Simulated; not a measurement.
# K2TeBr6, r2SCAN: a self-consistent calculation at fixed positions

Program: an electronic-structure code (development build), plane waves with its own PAW datasets. The cell is strained, with displaced atoms. It was generated, and needn't be a real material.

## Input

Lengths are in Å, energies in eV and positions fractional. Keys for the starting density, mixing and convergence are left out.

```yaml
crystal:
  lattice:
    - [0.033571, 5.433397, 5.559014]
    - [5.351, 0.120195, 5.47239]
    - [5.407666, 5.403439, 0.063529]
  atoms:
    - { symbol: K, position: [0.281812, 0.24383, 0.236927] }
    - { symbol: K, position: [0.733387, 0.79063, 0.751406] }
    - { symbol: Te, position: [0.032596, 0.013439, 0.978007] }
    - { symbol: Br, position: [0.750835, 0.284599, 0.21153] }
    - { symbol: Br, position: [0.284289, 0.688055, 0.250336] }
    - { symbol: Br, position: [0.274231, 0.791892, 0.707461] }
    - { symbol: Br, position: [0.690895, 0.244279, 0.771244] }
    - { symbol: Br, position: [0.237847, 0.257772, 0.747702] }
    - { symbol: Br, position: [0.756363, 0.766613, 0.232984] }
kpoints:
  mp_grid: { grid: [3, 3, 3], shift: [0.5, 0.5, 0.5] }
magnetization:
  spin_polarized: false
scf:
  occupations: { method: methfessel_paxton, width: 0.2792 }
  lower_state_search: "off"
hamiltonian:
  pseudopotentials: { kind: paw }
  xc: r2scan
basis:
  ecutwfc: 500
```

## Result

- Free energy: -26846.4164 eV per cell, -2982.9352 eV per atom (its zero depends on the PAW datasets)
- Energy extrapolated to zero smearing: -26846.4164 eV per cell
- Valence electrons: 76
- k-points at the start of the run: 14
- Spin: not polarised

Electrons near each atom are the smooth valence density's integral over a sphere (radii in Å: K 1.40, Te 1.40, Br 1.40). The spheres may overlap, only waves up to 11 Å⁻¹ are summed, and the values aren't ionic charges.

| Atom | Electrons |
|---|---|
| K 1 | 7.78 |
| K 2 | 7.77 |
| Te 3 | 13.82 |
| Br 4 | 6.07 |
| Br 5 | 6.02 |
| Br 6 | 6.08 |
| Br 7 | 6.02 |
| Br 8 | 6.14 |
| Br 9 | 6.06 |

Long-wave Fourier components of the smooth valence density, as its integral over the cell times exp(-iG·r), in electrons:

| h k l | d, Å | Re | Im |
|---|---|---|---|
| 1 1 1 | 6.320 | 13.7 | -1.93 |
| 1 0 0 | 6.266 | 7.51 | -2.57 |
| 0 0 1 | 6.223 | 15.3 | 1.71 |
| 0 1 0 | 6.135 | 14.3 | -1.81 |
| 1 1 0 | 5.482 | 8.16 | -1.12 |
| 0 1 1 | 5.362 | 9.30 | 2.88 |
| 1 0 1 | 5.356 | 9.45 | 1.88 |
| 2 1 1 | 3.885 | 14.5 | -9.62 |
| 1 0 -1 | 3.842 | 13.7 | -0.51 |
| 1 2 1 | 3.825 | 13.6 | 1.23 |
| 1 1 2 | 3.822 | 14.9 | -3.48 |
| 0 1 -1 | 3.779 | 13.6 | -9.07 |
| 1 -1 0 | 3.758 | 14.9 | -0.22 |
| 2 2 1 | 3.319 | 8.60 | -5.31 |

This state isn't known to be the ground state.
